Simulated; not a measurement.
# Ge2Zr2S2, a composed functional: a self-consistent calculation at fixed positions

Program: an electronic-structure code (development build), plane waves with its own PAW datasets. The cell is strained, with displaced atoms. It was generated, and needn't be a real material.

## Input

Lengths are in Å, energies in eV and positions fractional. Keys for the starting density, mixing and convergence are left out.

```yaml
crystal:
  lattice:
    - [3.60022, -0.028088, 0.000892]
    - [-0.028088, 3.557824, 0.045097]
    - [0.001977, 0.099939, 8.079794]
  atoms:
    - { symbol: Ge, position: [0.001948, 0.00632, 0.015423] }
    - { symbol: Ge, position: [0.431577, 0.434252, 0.995298] }
    - { symbol: Zr, position: [0.042269, 0.430995, 0.297039] }
    - { symbol: Zr, position: [0.468849, 0.968105, 0.727611] }
    - { symbol: S, position: [0.011758, 0.522846, 0.630687] }
    - { symbol: S, position: [0.574261, 0.009543, 0.349015] }
kpoints:
  mp_grid: { grid: [3, 3, 1], shift: [0, 0, 0] }
magnetization:
  spin_polarized: false
scf:
  occupations: { method: fermi_dirac }
hamiltonian:
  pseudopotentials: { kind: paw }
  xc: { preset: r2scan0, exx: 0.123 }
basis:
  ecutwfc: 500
```

## Result

The hybrid ran on the mesh above. Its free energy and density were then corrected to a 5×5×3 mesh, by adding the change that an r2SCAN run showed between the two meshes.

- Free energy: -18811.3395 eV per cell, -3135.2232 eV per atom (its zero depends on the PAW datasets)
- Valence electrons: 64
- k-points at the start of the run: 5
- Spin: not polarised

Electrons near each atom are the smooth valence density's integral over a sphere (radii in Å: Ge 1.40, Zr 1.40, S 1.32). The spheres may overlap, only waves up to 11 Å⁻¹ are summed, and the values aren't ionic charges.

| Atom | Electrons |
|---|---|
| Ge 1 | 13.45 |
| Ge 2 | 13.47 |
| Zr 3 | 10.20 |
| Zr 4 | 10.03 |
| S 5 | 5.60 |
| S 6 | 5.71 |

Long-wave Fourier components of the smooth valence density, as its integral over the cell times exp(-iG·r), in electrons:

| h k l | d, Å | Re | Im |
|---|---|---|---|
| 0 0 1 | 8.078 | 14.9 | -0.97 |
| 0 0 2 | 4.039 | 6.62 | 0.54 |
| 1 0 0 | 3.600 | 1.22 | -6.55 |
| 0 1 0 | 3.557 | 1.40 | -5.98 |
| 1 0 1 | 3.289 | 0.52 | -13.5 |
| 1 0 -1 | 3.287 | -1.61 | 4.71 |
| 0 1 1 | 3.286 | -2.45 | 1.87 |
| 0 1 -1 | 3.225 | 6.17 | -9.88 |
| 0 1 2 | 2.703 | 1.26 | -5.08 |
| 0 0 3 | 2.693 | 27.4 | -2.48 |
| 1 0 2 | 2.688 | 1.36 | -4.24 |
| 1 0 -2 | 2.686 | 2.34 | 0.09 |
| 0 1 -2 | 2.637 | -2.94 | -1.12 |
| 1 -1 0 | 2.550 | 5.55 | 4.09 |

This state isn't known to be the ground state.
